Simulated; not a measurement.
# Cu4P, PBE: a self-consistent calculation at fixed positions

Program: an electronic-structure code (development build), plane waves with its own PAW datasets. The system is an isolated atom, molecule or cluster in a periodic box.

## Input

Lengths are in Å, energies in eV and positions fractional. Keys for the starting density, mixing and convergence are left out.

```yaml
crystal:
  lattice:
    - [13.272553, 0.0, 0.0]
    - [0.0, 13.661354, 0.0]
    - [0.0, 0.0, 12.108323]
  atoms:
    - { symbol: Cu, position: [0.593952906, 0.640229303, 0.468525842], spin: 1 }
    - { symbol: Cu, position: [0.37030969, 0.455410278, 0.405915408], spin: 1 }
    - { symbol: P, position: [0.546034522, 0.485559236, 0.409688949] }
    - { symbol: Cu, position: [0.497504359, 0.489084969, 0.594084592], spin: 1 }
    - { symbol: Cu, position: [0.62969031, 0.359770697, 0.494958364], spin: 1 }
kpoints:
  mp_grid: { grid: [1, 1, 1], shift: [0.0, 0.0, 0.0] }
magnetization:
  spin_polarized: true
scf:
  occupations: { method: fermi_dirac }
hamiltonian:
  pseudopotentials: { kind: paw }
  xc: pbe
total_charge: -1
basis:
  ecutwfc: 420
```

## Result

- Free energy: -27250.8236 eV per cell, -5450.1647 eV per atom (its zero depends on the PAW datasets)
- Energy extrapolated to zero smearing: -27250.7728 eV per cell
- Valence electrons: 82
- k-points at the start of the run: 1
- Spin: collinear, with every site's spin moment under 0.01 μB

Electrons near each atom are the smooth valence density's integral over a sphere (radii in Å: Cu 1.40, P 1.39). The spheres may overlap, only waves up to 11 Å⁻¹ are summed, and the values aren't ionic charges.

| Atom | Electrons |
|---|---|
| Cu 1 | 18.16 |
| Cu 2 | 18.13 |
| P 3 | 4.40 |
| Cu 4 | 18.19 |
| Cu 5 | 18.19 |

Long-wave Fourier components of the smooth valence density, as its integral over the cell times exp(-iG·r), in electrons:

| h k l | d, Å | Re | Im |
|---|---|---|---|
| 0 1 0 | 13.661 | -65.7 | -6.95 |
| 1 0 0 | 13.273 | -64.9 | 11.6 |
| 0 0 1 | 12.108 | -72.4 | -7.05 |
| 1 1 0 | 9.520 | 51.6 | -0.09 |
| 1 -1 0 | 9.520 | 54.0 | -6.28 |
| 0 1 1 | 9.061 | 57.0 | 10.8 |
| 0 1 -1 | 9.061 | 57.0 | 1.03 |
| 1 0 1 | 8.945 | 52.9 | -10.6 |
| 1 0 -1 | 8.945 | 61.2 | -15.8 |
| 1 1 1 | 7.484 | -41.0 | 4.75 |
| 1 1 -1 | 7.484 | -49.4 | 0.39 |
| 1 -1 1 | 7.484 | -40.8 | 3.15 |
| 1 -1 -1 | 7.484 | -51.4 | 11.5 |
| 0 2 0 | 6.831 | 30.1 | 12.7 |

This state isn't known to be the ground state.
